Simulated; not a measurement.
# Sm2Se2, r2SCAN: a self-consistent calculation at fixed positions

Program: an electronic-structure code (development build), plane waves with its own PAW datasets. The cell is a known structure type with other elements put in, at an estimated volume. It was generated, and needn't be a real material.

## Input

Lengths are in Å, energies in eV and positions fractional. Keys for the starting density, mixing and convergence are left out.

```yaml
crystal:
  lattice:
    - [3.15569074, 3.15569074, 0.0]
    - [-3.15569074, 3.15569074, 0.0]
    - [0.0, 0.0, 6.31138149]
  atoms:
    - { symbol: Sm, position: [0.0, 0.0, 0.0], spin: 6.0 }
    - { symbol: Sm, position: [0.5, 0.5, 0.5], spin: 6.0 }
    - { symbol: Se, position: [0.0, 0.0, 0.5] }
    - { symbol: Se, position: [0.5, 0.5, 0.0] }
kpoints:
  mp_grid: { grid: [4, 4, 3], shift: [0.0, 0.0, 0.0] }
magnetization:
  spin_polarized: true
scf:
  occupations: { method: fermi_dirac }
hamiltonian:
  pseudopotentials: { kind: paw }
  xc: r2scan
basis:
  ecutwfc: 500
```

## Result

- Free energy: -27481.8805 eV per cell, -6870.4701 eV per atom (its zero depends on the PAW datasets)
- Energy extrapolated to zero smearing: -27481.8205 eV per cell
- Valence electrons: 64
- k-points at the start of the run: 26 (the crystal's symmetry wasn't imposed)
- Spin: collinear
- Total spin moment of the cell: about 11.9 μB

Electrons near each atom are the smooth valence density's integral over a sphere (radii in Å: Sm 1.40, Se 1.40). The spheres may overlap, only waves up to 11 Å⁻¹ are summed, and the values aren't ionic charges. The spin moments are the program's own, from other spheres that don't overlap.

| Atom | Electrons | Spin moment, μB |
|---|---|---|
| Sm 1 | 13.75 | 5.80 |
| Sm 2 | 13.75 | 5.80 |
| Se 3 | 15.10 | -0.06 |
| Se 4 | 15.10 | -0.06 |

Long-wave Fourier components of the smooth valence density, as its integral over the cell times exp(-iG·r), in electrons:

| h k l | d, Å | Re | Im |
|---|---|---|---|
| 0 1 1 | 3.644 | -3.97 | 0.00 |
| 0 1 -1 | 3.644 | -3.97 | 0.00 |
| 1 0 1 | 3.644 | -3.97 | 0.00 |
| 1 0 -1 | 3.644 | -3.97 | 0.00 |
| 0 0 2 | 3.156 | 41.1 | 0.00 |
| 1 1 0 | 3.156 | 41.1 | 0.00 |
| 1 -1 0 | 3.156 | 41.1 | 0.00 |
| 1 1 2 | 2.231 | 29.7 | 0.00 |
| 1 1 -2 | 2.231 | 29.7 | 0.00 |
| 1 -1 2 | 2.231 | 29.7 | 0.00 |
| 1 -1 -2 | 2.231 | 29.7 | 0.00 |
| 2 0 0 | 2.231 | 29.7 | 0.00 |
| 0 2 0 | 2.231 | 29.7 | 0.00 |
| 0 2 1 | 2.104 | -0.04 | 0.00 |

This state isn't known to be the ground state. An open f shell has many self-consistent states, and a run often ends in a higher one.
